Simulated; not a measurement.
# Li4Se2O8, r2SCAN: a self-consistent calculation at fixed positions

Program: an electronic-structure code (development build), plane waves with its own PAW datasets. The cell is a known structure type with other elements put in, at an estimated volume. It was generated, and needn't be a real material.

## Input

Lengths are in Å, energies in eV and positions fractional. Keys for the starting density, mixing and convergence are left out.

```yaml
crystal:
  lattice:
    - [2.771811, 4.113379, 0.0]
    - [2.771811, -4.113379, 0.0]
    - [0.0, 0.0, -6.253013]
  atoms:
    - { symbol: Li, position: [0.5, 0.5, 0.0] }
    - { symbol: Li, position: [0.5, 0.5, 0.5] }
    - { symbol: Li, position: [0.195, 0.805, 0.75] }
    - { symbol: Li, position: [0.805, 0.195, 0.25] }
    - { symbol: Se, position: [0.857, 0.143, 0.75] }
    - { symbol: Se, position: [0.143, 0.857, 0.25] }
    - { symbol: O, position: [0.246, 0.754, 0.4425] }
    - { symbol: O, position: [0.754, 0.246, 0.9425] }
    - { symbol: O, position: [0.754, 0.246, 0.5575] }
    - { symbol: O, position: [0.246, 0.754, 0.0575] }
    - { symbol: O, position: [0.7354, 0.8134, 0.75] }
    - { symbol: O, position: [0.2646, 0.1866, 0.25] }
    - { symbol: O, position: [0.8134, 0.7354, 0.25] }
    - { symbol: O, position: [0.1866, 0.2646, 0.75] }
kpoints:
  mp_grid: { grid: [4, 4, 3], shift: [0.5, 0.5, 0.5] }
magnetization:
  spin_polarized: false
scf:
  occupations: { method: cold, width: 0.1362 }
  lower_state_search: "off"
hamiltonian:
  pseudopotentials: { kind: paw }
  xc: r2scan
basis:
  ecutwfc: 500
```

## Result

- Free energy: -16320.3568 eV per cell, -1165.7398 eV per atom (its zero depends on the PAW datasets)
- Energy extrapolated to zero smearing: -16320.3568 eV per cell
- Valence electrons: 92
- k-points at the start of the run: 12
- Spin: not polarised

Electrons near each atom are the smooth valence density's integral over a sphere (radii in Å: Li 1.40, Se 1.40, O 0.95). The spheres may overlap, only waves up to 11 Å⁻¹ are summed, and the values aren't ionic charges.

| Atom | Electrons |
|---|---|
| Li 1 | 2.93 |
| Li 2 | 2.93 |
| Li 3 | 3.05 |
| Li 4 | 3.05 |
| Se 5 | 21.36 |
| Se 6 | 21.36 |
| O 7 | 6.18 |
| O 8 | 6.18 |
| O 9 | 6.18 |
| O 10 | 6.18 |
| O 11 | 6.08 |
| O 12 | 6.08 |
| O 13 | 6.08 |
| O 14 | 6.08 |

Long-wave Fourier components of the smooth valence density, as its integral over the cell times exp(-iG·r), in electrons:

| h k l | d, Å | Re | Im |
|---|---|---|---|
| 0 1 0 | 4.597 | 16.7 | 0.00 |
| 1 0 0 | 4.597 | 16.7 | 0.00 |
| 1 -1 0 | 4.113 | -6.99 | 0.00 |
| 0 1 1 | 3.704 | 22.5 | 0.00 |
| 0 1 -1 | 3.704 | -22.5 | 0.00 |
| 1 0 1 | 3.704 | -22.5 | 0.00 |
| 1 0 -1 | 3.704 | 22.5 | 0.00 |
| 1 -1 1 | 3.437 | -29.1 | 0.00 |
| 1 -1 -1 | 3.437 | 29.1 | 0.00 |
| 0 0 2 | 3.127 | -25.8 | 0.00 |
| 1 1 0 | 2.772 | 27.8 | 0.00 |
| 0 1 2 | 2.585 | -18.6 | 0.00 |
| 0 1 -2 | 2.585 | -18.6 | 0.00 |
| 1 0 2 | 2.585 | -18.6 | 0.00 |

This state isn't known to be the ground state.
